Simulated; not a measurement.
# V2Cl2O2, a composed functional: a self-consistent calculation at fixed positions

Program: an electronic-structure code (development build), plane waves with its own PAW datasets. The cell is strained, with displaced atoms. It was generated, and needn't be a real material.

## Input

Lengths are in Å, energies in eV and positions fractional. Keys for the starting density, mixing and convergence are left out.

```yaml
crystal:
  lattice:
    - [3.945797, 0.060329, 0.082098]
    - [0.052668, 3.411577, 0.074775]
    - [0.171799, 0.179233, 7.844058]
  atoms:
    - { symbol: V, position: [0.995913, 0.50089, 0.11119] }
    - { symbol: V, position: [0.491366, 0.988962, 0.88039] }
    - { symbol: Cl, position: [0.999295, 0.004748, 0.32171] }
    - { symbol: Cl, position: [0.499923, 0.493855, 0.671275] }
    - { symbol: O, position: [0.005324, 0.003907, 0.953611] }
    - { symbol: O, position: [0.500748, 0.50817, 0.045468] }
kpoints:
  mp_grid: { grid: [5, 5, 3], shift: [0.5, 0.0, 0.5] }
magnetization:
  spin_polarized: false
scf:
  occupations: { method: methfessel_paxton, width: 0.0265 }
  lower_state_search: "off"
hamiltonian:
  pseudopotentials: { kind: paw }
  xc: { exchange: r2scan, correlation: pbe }
basis:
  ecutwfc: 500
```

## Result

- Free energy: -9143.2231 eV per cell, -1523.8705 eV per atom (its zero depends on the PAW datasets)
- Energy extrapolated to zero smearing: -9143.2227 eV per cell
- Valence electrons: 52
- k-points at the start of the run: 38
- Spin: not polarised

Electrons near each atom are the smooth valence density's integral over a sphere (radii in Å: V 1.40, Cl 1.28, O 0.95). The spheres may overlap, only waves up to 11 Å⁻¹ are summed, and the values aren't ionic charges.

| Atom | Electrons |
|---|---|
| V 1 | 12.30 |
| V 2 | 12.28 |
| Cl 3 | 6.30 |
| Cl 4 | 6.30 |
| O 5 | 5.75 |
| O 6 | 5.74 |

Long-wave Fourier components of the smooth valence density, as its integral over the cell times exp(-iG·r), in electrons:

| h k l | d, Å | Re | Im |
|---|---|---|---|
| 0 0 1 | 7.833 | 23.1 | 0.37 |
| 1 0 0 | 3.942 | 0.00 | -0.43 |
| 0 0 2 | 3.917 | 5.36 | -0.06 |
| 1 0 1 | 3.582 | 1.06 | -17.4 |
| 1 0 -1 | 3.464 | -0.09 | 16.2 |
| 0 1 0 | 3.408 | -0.01 | 0.49 |
| 0 1 1 | 3.176 | -0.41 | 7.81 |
| 0 1 -1 | 3.076 | 0.08 | -6.39 |
| 1 0 2 | 2.838 | 1.30 | -5.91 |
| 1 0 -2 | 2.722 | -0.11 | 5.71 |
| 0 1 2 | 2.628 | -1.33 | 23.9 |
| 1 1 0 | 2.616 | -1.07 | -1.53 |
| 0 0 3 | 2.611 | 2.39 | -0.25 |
| 1 -1 0 | 2.541 | -1.31 | 0.02 |

This state isn't known to be the ground state.
